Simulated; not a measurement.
# SeK2Cl6, a composed functional: a self-consistent calculation at fixed positions

Program: an electronic-structure code (development build), plane waves with its own PAW datasets. The cell is a known structure type with other elements put in, then strained and with its atoms displaced. It was generated, and needn't be a real material.

## Input

Lengths are in Å, energies in eV and positions fractional. Keys for the starting density, mixing and convergence are left out.

```yaml
crystal:
  lattice:
    - [0.008023, 5.157913, 5.169226]
    - [5.239201, 0.022316, 5.154933]
    - [5.119086, 5.023506, 0.14243]
  atoms:
    - { symbol: Se, position: [0.034915, 0.979551, 0.007722] }
    - { symbol: K, position: [0.19821, 0.280866, 0.243489] }
    - { symbol: K, position: [0.760156, 0.783645, 0.734177] }
    - { symbol: Cl, position: [0.807946, 0.253627, 0.202732] }
    - { symbol: Cl, position: [0.2433, 0.776323, 0.226623] }
    - { symbol: Cl, position: [0.237246, 0.754568, 0.804123] }
    - { symbol: Cl, position: [0.786063, 0.214399, 0.755278] }
    - { symbol: Cl, position: [0.214875, 0.244397, 0.733687] }
    - { symbol: Cl, position: [0.739666, 0.762709, 0.244485] }
kpoints:
  mp_grid: { grid: [3, 3, 3], shift: [0.0, 0.0, 0.0] }
magnetization:
  spin_polarized: false
scf:
  occupations: { method: fermi_dirac }
  lower_state_search: "off"
hamiltonian:
  pseudopotentials: { kind: paw }
  xc: { exchange: { pbe: 0.53, rpbe: 0.47 }, correlation: pbe }
basis:
  ecutwfc: 420
```

## Result

- Free energy: -15048.2470 eV per cell, -1672.0274 eV per atom (its zero depends on the PAW datasets)
- Energy extrapolated to zero smearing: -15048.2470 eV per cell
- Valence electrons: 76
- k-points at the start of the run: 14
- Spin: not polarised

Electrons near each atom are the smooth valence density's integral over a sphere (radii in Å: Se 1.40, K 1.40, Cl 1.28). The spheres may overlap, only waves up to 11 Å⁻¹ are summed, and the values aren't ionic charges.

| Atom | Electrons |
|---|---|
| Se 1 | 15.07 |
| K 2 | 7.79 |
| K 3 | 7.78 |
| Cl 4 | 6.21 |
| Cl 5 | 6.28 |
| Cl 6 | 6.26 |
| Cl 7 | 6.19 |
| Cl 8 | 6.21 |
| Cl 9 | 6.15 |

Long-wave Fourier components of the smooth valence density, as its integral over the cell times exp(-iG·r), in electrons:

| h k l | d, Å | Re | Im |
|---|---|---|---|
| 1 1 1 | 5.972 | 14.8 | -1.57 |
| 1 0 0 | 5.960 | 21.6 | -2.69 |
| 0 1 0 | 5.935 | 17.0 | 1.64 |
| 0 0 1 | 5.753 | 17.8 | -0.79 |
| 0 1 1 | 5.173 | 11.2 | 4.92 |
| 1 1 0 | 5.088 | 10.6 | -4.09 |
| 1 0 1 | 5.077 | 10.4 | -5.41 |
| 1 2 1 | 3.674 | 14.6 | -1.79 |
| 1 -1 0 | 3.665 | 13.8 | 3.25 |
| 2 1 1 | 3.651 | 13.3 | -7.52 |
| 1 1 2 | 3.583 | 14.7 | 1.94 |
| 1 0 -1 | 3.582 | 15.3 | -2.31 |
| 0 1 -1 | 3.539 | 13.8 | -0.07 |
| 0 2 1 | 3.142 | 11.7 | 2.70 |

This state isn't known to be the ground state.
